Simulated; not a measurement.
# Se4Tl2Pd2Pt2F8, PBE: a self-consistent calculation at fixed positions

Program: an electronic-structure code (development build), plane waves with its own PAW datasets. The cell is a stack of two films. It was generated, and needn't be a real material.

## Input

Lengths are in Å, energies in eV and positions fractional. Keys for the starting density, mixing and convergence are left out.

```yaml
crystal:
  lattice:
    - [6.320754, 0.079486, 0.015712]
    - [-1.887816, 5.307012, 0.073606]
    - [0.025677, 0.150722, 10.47484]
  atoms:
    - { symbol: Se, position: [0.291023, 0.913342, 0.092946] }
    - { symbol: Se, position: [0.109345, 0.834751, 0.540355] }
    - { symbol: Se, position: [0.519244, 0.531205, 0.407074] }
    - { symbol: Se, position: [0.888093, 0.184656, 0.248781] }
    - { symbol: Tl, position: [0.608734, 0.317238, 0.184209] }
    - { symbol: Tl, position: [0.205299, 0.611907, 0.333688] }
    - { symbol: Pd, position: [0.804863, 0.936912, 0.461664] }
    - { symbol: Pd, position: [0.027968, 0.003468, 0.026617] }
    - { symbol: Pt, position: [0.026347, 0.352321, 0.810784] }
    - { symbol: Pt, position: [0.39628, 0.943141, 0.716449] }
    - { symbol: F, position: [0.866646, 0.546623, 0.901807] }
    - { symbol: F, position: [0.142509, 0.153981, 0.69137] }
    - { symbol: F, position: [0.108756, 0.64557, 0.699308] }
    - { symbol: F, position: [0.684463, 0.261227, 0.715105] }
    - { symbol: F, position: [0.64551, 0.776273, 0.716194] }
    - { symbol: F, position: [0.349395, 0.945502, 0.86165] }
    - { symbol: F, position: [0.32353, 0.43824, 0.869319] }
    - { symbol: F, position: [0.903187, 0.073828, 0.891582] }
kpoints:
  mp_grid: { grid: [3, 4, 2], shift: [0.0, 0.0, 0.5] }
magnetization:
  spin_polarized: false
scf:
  occupations: { method: fermi_dirac }
  lower_state_search: "off"
hamiltonian:
  pseudopotentials: { kind: paw }
  xc: pbe
basis:
  ecutwfc: 420
```

## Result

- Free energy: -90199.9965 eV per cell, -5011.1109 eV per atom (its zero depends on the PAW datasets)
- Energy extrapolated to zero smearing: -90199.8329 eV per cell
- Valence electrons: 218
- k-points at the start of the run: 12
- Spin: not polarised

Electrons near each atom are the smooth valence density's integral over a sphere (radii in Å: Se 1.40, Tl 1.40, Pd 1.40, Pt 1.40, F 0.96). The spheres may overlap, only waves up to 11 Å⁻¹ are summed, and the values aren't ionic charges.

| Atom | Electrons |
|---|---|
| Se 1 | 15.54 |
| Se 2 | 15.23 |
| Se 3 | 15.16 |
| Se 4 | 15.24 |
| Tl 5 | 11.48 |
| Tl 6 | 11.46 |
| Pd 7 | 17.23 |
| Pd 8 | 18.26 |
| Pt 9 | 18.02 |
| Pt 10 | 18.28 |
| F 11 | 6.66 |
| F 12 | 6.69 |
| F 13 | 6.83 |
| F 14 | 6.62 |
| F 15 | 6.60 |
| F 16 | 7.19 |
| F 17 | 6.69 |
| F 18 | 7.11 |

Long-wave Fourier components of the smooth valence density, as its integral over the cell times exp(-iG·r), in electrons:

| h k l | d, Å | Re | Im |
|---|---|---|---|
| 0 0 1 | 10.471 | -0.51 | 20.3 |
| 1 0 0 | 5.981 | 28.1 | -15.6 |
| 0 1 0 | 5.329 | 33.2 | 3.83 |
| 0 0 2 | 5.236 | -18.8 | 12.3 |
| 1 0 1 | 5.226 | 29.9 | -4.72 |
| 1 0 -1 | 5.162 | -3.70 | -19.5 |
| 1 -1 0 | 4.830 | -9.19 | 5.51 |
| 0 1 1 | 4.806 | 5.92 | -19.1 |
| 0 1 -1 | 4.694 | 14.9 | -33.1 |
| 1 -1 -1 | 4.410 | -10.1 | 5.23 |
| 1 -1 1 | 4.361 | -7.86 | -23.5 |
| 1 0 2 | 3.968 | 3.48 | 3.67 |
| 1 0 -2 | 3.912 | 27.5 | -4.71 |
| 0 1 2 | 3.790 | 27.3 | -2.79 |

This state isn't known to be the ground state.
